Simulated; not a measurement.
# Pb2S2Ni3, PBE: a self-consistent calculation at fixed positions

Program: an electronic-structure code (development build), plane waves with its own PAW datasets. The cell is a known structure type with other elements put in, at an estimated volume. It was generated, and needn't be a real material.

## Input

Lengths are in Å, energies in eV and positions fractional. Keys for the starting density, mixing and convergence are left out.

```yaml
crystal:
  lattice:
    - [5.49161596, 0.0, 0.0]
    - [2.68917474, 4.78813154, 0.0]
    - [2.68917474, 1.57394183, 4.52204642]
  atoms:
    - { symbol: Pb, position: [0.5, 0.5, 0.5] }
    - { symbol: S, position: [0.215, 0.215, 0.215] }
    - { symbol: S, position: [0.785, 0.785, 0.785] }
    - { symbol: Pb, position: [0.0, 0.0, 0.0] }
    - { symbol: Ni, position: [0.0, 0.5, 0.5] }
    - { symbol: Ni, position: [0.5, 0.0, 0.5] }
    - { symbol: Ni, position: [0.5, 0.5, 0.0] }
kpoints:
  mp_grid: { grid: [4, 4, 4], shift: [0.5, 0.5, 0.5] }
magnetization:
  spin_polarized: false
scf:
  occupations: { method: fermi_dirac }
hamiltonian:
  pseudopotentials: { kind: paw }
  xc: pbe
basis:
  ecutwfc: 420
```

## Result

- Free energy: -43138.0775 eV per cell, -6162.5825 eV per atom (its zero depends on the PAW datasets)
- Energy extrapolated to zero smearing: -43138.0165 eV per cell
- Valence electrons: 94
- k-points at the start of the run: 10
- Spin: not polarised

Electrons near each atom are the smooth valence density's integral over a sphere (radii in Å: Pb 1.40, S 1.32, Ni 1.38). The spheres may overlap, only waves up to 11 Å⁻¹ are summed, and the values aren't ionic charges.

| Atom | Electrons |
|---|---|
| Pb 1 | 12.04 |
| S 2 | 5.43 |
| S 3 | 5.43 |
| Pb 4 | 12.06 |
| Ni 5 | 17.86 |
| Ni 6 | 17.86 |
| Ni 7 | 17.86 |

Long-wave Fourier components of the smooth valence density, as its integral over the cell times exp(-iG·r), in electrons:

| h k l | d, Å | Re | Im |
|---|---|---|---|
| 1 0 0 | 4.522 | -13.9 | 0.00 |
| 0 0 1 | 4.522 | -13.9 | 0.00 |
| 0 1 0 | 4.522 | -13.9 | 0.00 |
| 1 1 1 | 4.461 | 42.1 | 0.00 |
| 0 1 1 | 3.903 | -3.05 | 0.00 |
| 1 1 0 | 3.903 | -3.05 | 0.00 |
| 1 0 1 | 3.903 | -3.05 | 0.00 |
| 1 0 -1 | 2.774 | 5.03 | 0.00 |
| 0 1 -1 | 2.774 | 5.03 | 0.00 |
| 1 -1 0 | 2.774 | 5.03 | 0.00 |
| 1 1 2 | 2.745 | 3.29 | 0.00 |
| 1 2 1 | 2.745 | 3.29 | 0.00 |
| 2 1 1 | 2.745 | 3.29 | 0.00 |
| 1 1 -1 | 2.365 | 36.2 | 0.00 |

This state isn't known to be the ground state.
